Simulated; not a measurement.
# O6Sr2YRu, PBE: a self-consistent calculation at fixed positions

Program: an electronic-structure code (development build), plane waves with its own PAW datasets. The cell is a known structure type with other elements put in, at an estimated volume. It was generated, and needn't be a real material.

## Input

Lengths are in Å, energies in eV and positions fractional. Keys for the starting density, mixing and convergence are left out.

```yaml
crystal:
  lattice:
    - [0.0, 4.082931, 4.082931]
    - [4.082931, 0.0, 4.082931]
    - [4.082931, 4.082931, 0.0]
  atoms:
    - { symbol: O, position: [0.7343, 0.2657, 0.2657] }
    - { symbol: O, position: [0.2657, 0.7343, 0.2657] }
    - { symbol: O, position: [0.2657, 0.7343, 0.7343] }
    - { symbol: O, position: [0.7343, 0.2657, 0.7343] }
    - { symbol: O, position: [0.2657, 0.2657, 0.7343] }
    - { symbol: O, position: [0.7343, 0.7343, 0.2657] }
    - { symbol: Sr, position: [0.25, 0.25, 0.25] }
    - { symbol: Sr, position: [0.75, 0.75, 0.75] }
    - { symbol: "Y", position: [0.0, 0.0, 0.0] }
    - { symbol: Ru, position: [0.5, 0.5, 0.5] }
kpoints:
  mp_grid: { grid: [4, 4, 4], shift: [0.0, 0.0, 0.0] }
magnetization:
  spin_polarized: false
scf:
  occupations: { method: fermi_dirac }
  lower_state_search: "off"
hamiltonian:
  pseudopotentials: { kind: paw }
  xc: pbe
basis:
  ecutwfc: 420
```

## Result

- Free energy: -20229.3743 eV per cell, -2022.9374 eV per atom (its zero depends on the PAW datasets)
- Energy extrapolated to zero smearing: -20229.2692 eV per cell
- Valence electrons: 83
- k-points at the start of the run: 8
- Spin: not polarised

Electrons near each atom are the smooth valence density's integral over a sphere (radii in Å: O 0.95, Sr 1.40, Y 1.40, Ru 1.40). The spheres may overlap, only waves up to 11 Å⁻¹ are summed, and the values aren't ionic charges.

| Atom | Electrons |
|---|---|
| O 1 | 5.72 |
| O 2 | 5.72 |
| O 3 | 5.72 |
| O 4 | 5.72 |
| O 5 | 5.72 |
| O 6 | 5.72 |
| Sr 7 | 7.98 |
| Sr 8 | 7.98 |
| Y 9 | 9.42 |
| Ru 10 | 16.30 |

Long-wave Fourier components of the smooth valence density, as the integral over the cell of the density times exp(-iG·r), in electrons:

| h k l | d, Å | Re | Im |
|---|---|---|---|
| 0 0 1 | 4.715 | -7.94 | 0.00 |
| 0 1 0 | 4.715 | -7.94 | 0.00 |
| 1 0 0 | 4.715 | -7.94 | 0.00 |
| 1 1 1 | 4.715 | -7.94 | 0.00 |
| 0 1 1 | 4.083 | 17.0 | 0.00 |
| 1 0 1 | 4.083 | 17.0 | 0.00 |
| 1 1 0 | 4.083 | 17.0 | 0.00 |
| 0 1 -1 | 2.887 | 14.5 | 0.00 |
| 1 0 -1 | 2.887 | 14.5 | 0.00 |
| 1 1 2 | 2.887 | 14.5 | 0.00 |
| 1 2 1 | 2.887 | 14.5 | 0.00 |
| 1 -1 0 | 2.887 | 14.5 | 0.00 |
| 2 1 1 | 2.887 | 14.5 | 0.00 |
| 0 1 2 | 2.462 | -2.83 | 0.00 |

This state isn't known to be the ground state.
